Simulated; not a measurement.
# Rh4Eu2, r2SCAN: a self-consistent calculation at fixed positions

Program: an electronic-structure code (development build), plane waves with its own PAW datasets. The cell is strained, with displaced atoms. It was generated, and needn't be a real material.

## Input

Lengths are in Å, energies in eV and positions fractional. Keys for the starting density, mixing and convergence are left out.

```yaml
crystal:
  lattice:
    - [-0.007619, 3.828351, 3.817853]
    - [3.825644, -0.010105, 3.820339]
    - [3.820728, 3.825921, -0.005189]
  atoms:
    - { symbol: Rh, position: [0.623786, 0.636131, 0.620858] }
    - { symbol: Rh, position: [0.125507, 0.622067, 0.625581] }
    - { symbol: Rh, position: [0.632711, 0.630463, 0.119307] }
    - { symbol: Rh, position: [0.639301, 0.119161, 0.619002] }
    - { symbol: Eu, position: [0.006284, 0.997202, 0.009209] }
    - { symbol: Eu, position: [0.261613, 0.239347, 0.250264] }
kpoints:
  mp_grid: { grid: [4, 4, 4], shift: [0.5, 0.0, 0.0] }
magnetization:
  spin_polarized: false
scf:
  occupations: { method: fermi_dirac }
  lower_state_search: standard
hamiltonian:
  pseudopotentials: { kind: paw }
  xc: r2scan
basis:
  ecutwfc: 500
```

## Result

- Free energy: -43210.6680 eV per cell, -7201.7780 eV per atom (its zero depends on the PAW datasets)
- Energy extrapolated to zero smearing: -43210.5456 eV per cell
- Valence electrons: 102
- k-points at the start of the run: 32
- Spin: not polarised

Electrons near each atom are the smooth valence density's integral over a sphere (radii in Å: Rh 1.40, Eu 1.40). The spheres may overlap, only waves up to 11 Å⁻¹ are summed, and the values aren't ionic charges.

| Atom | Electrons |
|---|---|
| Rh 1 | 16.32 |
| Rh 2 | 16.32 |
| Rh 3 | 16.32 |
| Rh 4 | 16.32 |
| Eu 5 | 14.77 |
| Eu 6 | 14.77 |

Long-wave Fourier components of the smooth valence density, as its integral over the cell times exp(-iG·r), in electrons:

| h k l | d, Å | Re | Im |
|---|---|---|---|
| 0 1 0 | 4.426 | -4.65 | 8.12 |
| 1 0 0 | 4.422 | -6.36 | 7.42 |
| 0 0 1 | 4.418 | -6.99 | 5.72 |
| 1 1 1 | 4.410 | -6.77 | -7.56 |
| 1 0 1 | 3.832 | -0.01 | -0.24 |
| 0 1 1 | 3.827 | -1.32 | -1.25 |
| 1 1 0 | 3.822 | -1.36 | -0.14 |
| 1 -1 0 | 2.712 | 17.2 | 0.37 |
| 0 1 -1 | 2.709 | 17.1 | 1.24 |
| 1 0 -1 | 2.705 | 17.1 | -1.06 |
| 1 1 2 | 2.704 | 17.1 | -0.76 |
| 2 1 1 | 2.703 | 17.0 | -3.48 |
| 1 2 1 | 2.703 | 17.1 | 0.31 |
| 1 -1 1 | 2.313 | 16.6 | -20.7 |

This state isn't known to be the ground state.
